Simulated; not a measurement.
# O2SYb2, r2SCAN with spin-orbit coupling: a self-consistent calculation at fixed positions

Program: an electronic-structure code (development build), plane waves with its own PAW datasets. The cell is a known structure type with other elements put in, at an estimated volume. It was generated, and needn't be a real material.

## Input

Lengths are in Å, energies in eV and positions fractional. Keys for the starting density, mixing and convergence are left out.

```yaml
crystal:
  lattice:
    - [3.783663, 0.0, 0.0]
    - [-1.891832, 3.276752, 0.0]
    - [0.0, 0.0, 6.510663]
  atoms:
    - { symbol: O, position: [0.3333, 0.6667, 0.64] }
    - { symbol: O, position: [0.6667, 0.3333, 0.36] }
    - { symbol: S, position: [0.0, 0.0, 0.0] }
    - { symbol: Yb, position: [0.3333, 0.6667, 0.29], spin: 1, spin_axis: [1.0, 0.0, 0.0] }
    - { symbol: Yb, position: [0.6667, 0.3333, 0.71], spin: 1, spin_axis: [1.0, 0.0, 0.0] }
kpoints:
  mp_grid: { grid: [6, 6, 3], shift: [0.0, 0.0, 0.5] }
magnetization:
  noncollinear: true
  spin_orbit: true
scf:
  occupations: { method: fermi_dirac }
hamiltonian:
  pseudopotentials: { kind: paw_fr }
  xc: r2scan
basis:
  ecutwfc: 500
```

## Result

- Free energy: -29616.7926 eV per cell, -5923.3585 eV per atom (its zero depends on the PAW datasets)
- Energy extrapolated to zero smearing: -29616.7433 eV per cell
- Valence electrons: 66
- k-points at the start of the run: 56
- Spin: spinor wavefunctions
- Total spin moment of the cell: about (1.7, 0.0, 0.0) μB

Electrons near each atom are the smooth valence density's integral over a sphere (radii in Å: O 0.95, S 1.32, Yb 1.40). The spheres may overlap, only waves up to 11 Å⁻¹ are summed, and the values aren't ionic charges. The spin moments are the program's own, under a smooth weight round each atom that overlaps its neighbours', so an atom can show some of a neighbour's spin and they needn't add up to the total.

| Atom | Electrons | Spin moment (x, y, z), μB |
|---|---|---|
| O 1 | 5.77 | 0.07, 0.00, 0.00 |
| O 2 | 5.77 | 0.07, 0.00, 0.00 |
| S 3 | 5.41 | 0.07, 0.00, 0.00 |
| Yb 4 | 22.03 | 0.76, 0.00, 0.00 |
| Yb 5 | 22.03 | 0.76, 0.00, 0.00 |

Long-wave Fourier components of the smooth valence density, as its integral over the cell times exp(-iG·r), in electrons:

| h k l | d, Å | Re | Im |
|---|---|---|---|
| 0 0 1 | 6.511 | -12.9 | 0.00 |
| 0 1 0 | 3.277 | -18.9 | 0.00 |
| 1 -1 0 | 3.277 | -18.9 | 0.00 |
| 1 0 0 | 3.277 | -18.9 | 0.00 |
| 0 0 2 | 3.255 | -28.6 | 0.00 |
| 0 1 1 | 2.927 | 30.4 | 0.00 |
| 0 1 -1 | 2.927 | -11.4 | 0.00 |
| 1 -1 1 | 2.927 | 30.4 | 0.00 |
| 1 -1 -1 | 2.927 | -11.4 | 0.00 |
| 1 0 1 | 2.927 | -11.4 | 0.00 |
| 1 0 -1 | 2.927 | 30.4 | 0.00 |
| 0 1 2 | 2.309 | 8.84 | 0.00 |
| 0 1 -2 | 2.309 | 19.0 | 0.00 |
| 1 -1 2 | 2.309 | 8.85 | 0.00 |

This state isn't known to be the ground state.
